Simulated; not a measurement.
# SnCsCl3, a composed functional: a self-consistent calculation at fixed positions

Program: an electronic-structure code (development build), plane waves with its own PAW datasets. The cell matches entry 1541963 of the Crystallography Open Database, at 1.009 times its volume per atom.

## Input

Lengths are in Å, energies in eV and positions fractional. Keys for the starting density, mixing and convergence are left out.

```yaml
crystal:
  lattice:
    - [5.519873, 0.0, 0.0]
    - [0.0, 5.519873, 0.0]
    - [0.0, 0.0, 5.519873]
  atoms:
    - { symbol: Sn, position: [0.5, 0.5, 0.5] }
    - { symbol: Cs, position: [0.0, 0.0, 0.0] }
    - { symbol: Cl, position: [0.5, 0.5, 0.0] }
    - { symbol: Cl, position: [0.0, 0.5, 0.5] }
    - { symbol: Cl, position: [0.5, 0.0, 0.5] }
kpoints:
  mp_grid: { grid: [2, 2, 2], shift: [0, 0, 0] }
magnetization:
  spin_polarized: false
scf:
  occupations: { method: fermi_dirac }
hamiltonian:
  pseudopotentials: { kind: paw }
  xc: { preset: r2scan0, exx: 0.372 }
basis:
  ecutwfc: 500
```

## Result

The hybrid ran on the mesh above. Its free energy and density were then corrected to a 3×3×3 mesh, by adding the change that an r2SCAN run showed between the two meshes.

- Free energy: -14982.4907 eV per cell, -2996.4981 eV per atom (its zero depends on the PAW datasets)
- Valence electrons: 44
- k-points at the start of the run: 4
- Spin: not polarised

Electrons near each atom are the smooth valence density's integral over a sphere (radii in Å: Sn 1.40, Cs 1.40, Cl 1.28). The spheres may overlap, only waves up to 11 Å⁻¹ are summed, and the values aren't ionic charges.

| Atom | Electrons |
|---|---|
| Sn 1 | 11.94 |
| Cs 2 | 6.66 |
| Cl 3 | 6.25 |
| Cl 4 | 6.25 |
| Cl 5 | 6.25 |

Long-wave Fourier components of the smooth valence density, as its integral over the cell times exp(-iG·r), in electrons:

| h k l | d, Å | Re | Im |
|---|---|---|---|
| 0 0 1 | 5.520 | -11.0 | 0.00 |
| 0 1 0 | 5.520 | -11.0 | 0.00 |
| 1 0 0 | 5.520 | -11.0 | 0.00 |
| 0 1 1 | 3.903 | 9.41 | 0.00 |
| 0 1 -1 | 3.903 | 9.41 | 0.00 |
| 1 0 1 | 3.903 | 9.41 | 0.00 |
| 1 0 -1 | 3.903 | 9.41 | 0.00 |
| 1 1 0 | 3.903 | 9.41 | 0.00 |
| 1 -1 0 | 3.903 | 9.41 | 0.00 |
| 1 1 1 | 3.187 | 6.40 | 0.00 |
| 1 1 -1 | 3.187 | 6.40 | 0.00 |
| 1 -1 1 | 3.187 | 6.40 | 0.00 |
| 1 -1 -1 | 3.187 | 6.40 | 0.00 |
| 0 0 2 | 2.760 | 19.3 | 0.00 |

This state isn't known to be the ground state.
